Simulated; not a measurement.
# Pr3Ge4Lu4, revPBE: a self-consistent calculation at fixed positions

Program: an electronic-structure code (development build), plane waves with its own PAW datasets. The cell is a known structure type with other elements put in, at an estimated volume. It was generated, and needn't be a real material.

## Input

Lengths are in Å, energies in eV and positions fractional. Keys for the starting density, mixing and convergence are left out.

```yaml
crystal:
  lattice:
    - [0.0, 7.455387, 0.0]
    - [4.838812, 0.0, 0.0]
    - [2.419406, 3.727693, -8.026741]
  atoms:
    - { symbol: Pr, position: [0.0, 0.0, 0.0] }
    - { symbol: Pr, position: [0.36847, 0.86847, 0.26306] }
    - { symbol: Pr, position: [0.63153, 0.13153, 0.73694] }
    - { symbol: Ge, position: [0.68411, 0.5, 0.0] }
    - { symbol: Ge, position: [0.31589, 0.5, 0.0] }
    - { symbol: Ge, position: [0.21337, 0.21337, 0.57326] }
    - { symbol: Ge, position: [0.78663, 0.78663, 0.42674] }
    - { symbol: Lu, position: [0.6387, 0.3293, 0.3414] }
    - { symbol: Lu, position: [0.0199, 0.3293, 0.3414] }
    - { symbol: Lu, position: [0.3613, 0.6707, 0.6586] }
    - { symbol: Lu, position: [0.9801, 0.6707, 0.6586] }
kpoints:
  mp_grid: { grid: [3, 4, 3], shift: [0.0, 0.0, 0.5] }
magnetization:
  spin_polarized: false
scf:
  occupations: { method: fermi_dirac }
  lower_state_search: "off"
hamiltonian:
  pseudopotentials: { kind: paw }
  xc: revpbe
basis:
  ecutwfc: 420
```

## Result

- Free energy: -96988.9230 eV per cell, -8817.1748 eV per atom (its zero depends on the PAW datasets)
- Energy extrapolated to zero smearing: -96988.1097 eV per cell
- Valence electrons: 195
- k-points at the start of the run: 14
- Spin: not polarised

Electrons near each atom are the smooth valence density's integral over a sphere (radii in Å: Pr 1.40, Ge 1.40, Lu 1.40). The spheres may overlap, only waves up to 11 Å⁻¹ are summed, and the values aren't ionic charges.

| Atom | Electrons |
|---|---|
| Pr 1 | 10.28 |
| Pr 2 | 10.38 |
| Pr 3 | 10.38 |
| Ge 4 | 12.86 |
| Ge 5 | 12.86 |
| Ge 6 | 13.03 |
| Ge 7 | 13.03 |
| Lu 8 | 22.97 |
| Lu 9 | 22.97 |
| Lu 10 | 22.97 |
| Lu 11 | 22.97 |

Long-wave Fourier components of the smooth valence density, as its integral over the cell times exp(-iG·r), in electrons:

| h k l | d, Å | Re | Im |
|---|---|---|---|
| 0 0 1 | 8.027 | -38.7 | 0.00 |
| 1 0 0 | 6.762 | 7.67 | 0.00 |
| 1 0 1 | 6.762 | 7.67 | 0.00 |
| 0 1 0 | 4.633 | -37.5 | 0.00 |
| 0 1 1 | 4.633 | -37.5 | 0.00 |
| 1 0 2 | 4.347 | -32.2 | 0.00 |
| 1 0 -1 | 4.347 | -32.2 | 0.00 |
| 1 1 1 | 4.059 | -5.38 | 0.00 |
| 1 -1 0 | 4.059 | -5.38 | 0.00 |
| 0 0 2 | 4.013 | -3.97 | 0.00 |
| 2 0 1 | 3.728 | -27.4 | 0.00 |
| 1 1 0 | 3.622 | 12.6 | 0.00 |
| 1 1 2 | 3.622 | 12.6 | 0.00 |
| 1 -1 1 | 3.622 | 12.6 | 0.00 |

This state isn't known to be the ground state.
